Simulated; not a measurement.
# Ge3Pd3Mn3, PBE: a self-consistent calculation at fixed positions

Program: an electronic-structure code (development build), plane waves with its own PAW datasets. The cell is strained, with displaced atoms. It was generated, and needn't be a real material.

## Input

Lengths are in Å, energies in eV and positions fractional. Keys for the starting density, mixing and convergence are left out.

```yaml
crystal:
  lattice:
    - [3.416893, 5.907657, -0.001933]
    - [-3.408397, 5.902751, -0.012056]
    - [0.005454, -0.004351, 3.67443]
  atoms:
    - { symbol: Ge, position: [0.341934, 0.34406, 0.986167] }
    - { symbol: Ge, position: [0.643486, 0.675467, 0.058996] }
    - { symbol: Ge, position: [0.010155, 0.038016, 0.480889] }
    - { symbol: Pd, position: [0.262202, 0.730454, 0.038805] }
    - { symbol: Pd, position: [0.741916, 0.997727, 0.992304] }
    - { symbol: Pd, position: [0.974372, 0.246894, 0.998738] }
    - { symbol: Mn, position: [0.581745, 0.42097, 0.570095] }
    - { symbol: Mn, position: [0.408976, 0.98964, 0.541874] }
    - { symbol: Mn, position: [0.032483, 0.574446, 0.505329] }
kpoints:
  mp_grid: { grid: [3, 3, 5], shift: [0.0, 0.5, 0.5] }
magnetization:
  spin_polarized: false
scf:
  occupations: { method: fermi_dirac }
  lower_state_search: "off"
hamiltonian:
  pseudopotentials: { kind: paw }
  xc: pbe
basis:
  ecutwfc: 420
```

## Result

- Free energy: -45497.0340 eV per cell, -5055.2260 eV per atom (its zero depends on the PAW datasets)
- Energy extrapolated to zero smearing: -45496.7226 eV per cell
- Valence electrons: 141
- k-points at the start of the run: 23
- Spin: not polarised

Electrons near each atom are the smooth valence density's integral over a sphere (radii in Å: Ge 1.40, Pd 1.40, Mn 1.40). The spheres may overlap, only waves up to 11 Å⁻¹ are summed, and the values aren't ionic charges.

| Atom | Electrons |
|---|---|
| Ge 1 | 13.10 |
| Ge 2 | 13.03 |
| Ge 3 | 13.45 |
| Pd 4 | 17.43 |
| Pd 5 | 17.29 |
| Pd 6 | 17.55 |
| Mn 7 | 14.24 |
| Mn 8 | 14.18 |
| Mn 9 | 14.06 |

Long-wave Fourier components of the smooth valence density, as its integral over the cell times exp(-iG·r), in electrons:

| h k l | d, Å | Re | Im |
|---|---|---|---|
| 1 0 0 | 5.913 | 1.71 | -2.29 |
| 0 1 0 | 5.906 | 3.42 | -1.53 |
| 1 1 0 | 5.905 | 11.7 | -2.43 |
| 0 0 1 | 3.674 | 16.4 | 1.67 |
| 1 -1 0 | 3.413 | 1.22 | 14.2 |
| 2 1 0 | 3.412 | 8.20 | -4.65 |
| 1 2 0 | 3.408 | -0.16 | -6.69 |
| 0 1 -1 | 3.125 | -9.09 | 1.84 |
| 1 1 -1 | 3.123 | 6.16 | 4.81 |
| 1 0 1 | 3.123 | -4.58 | -0.21 |
| 1 0 -1 | 3.119 | -3.19 | 10.0 |
| 1 1 1 | 3.116 | -0.35 | 3.17 |
| 0 1 1 | 3.115 | 7.76 | 0.55 |
| 2 0 0 | 2.957 | 10.5 | -1.13 |

This state isn't known to be the ground state.
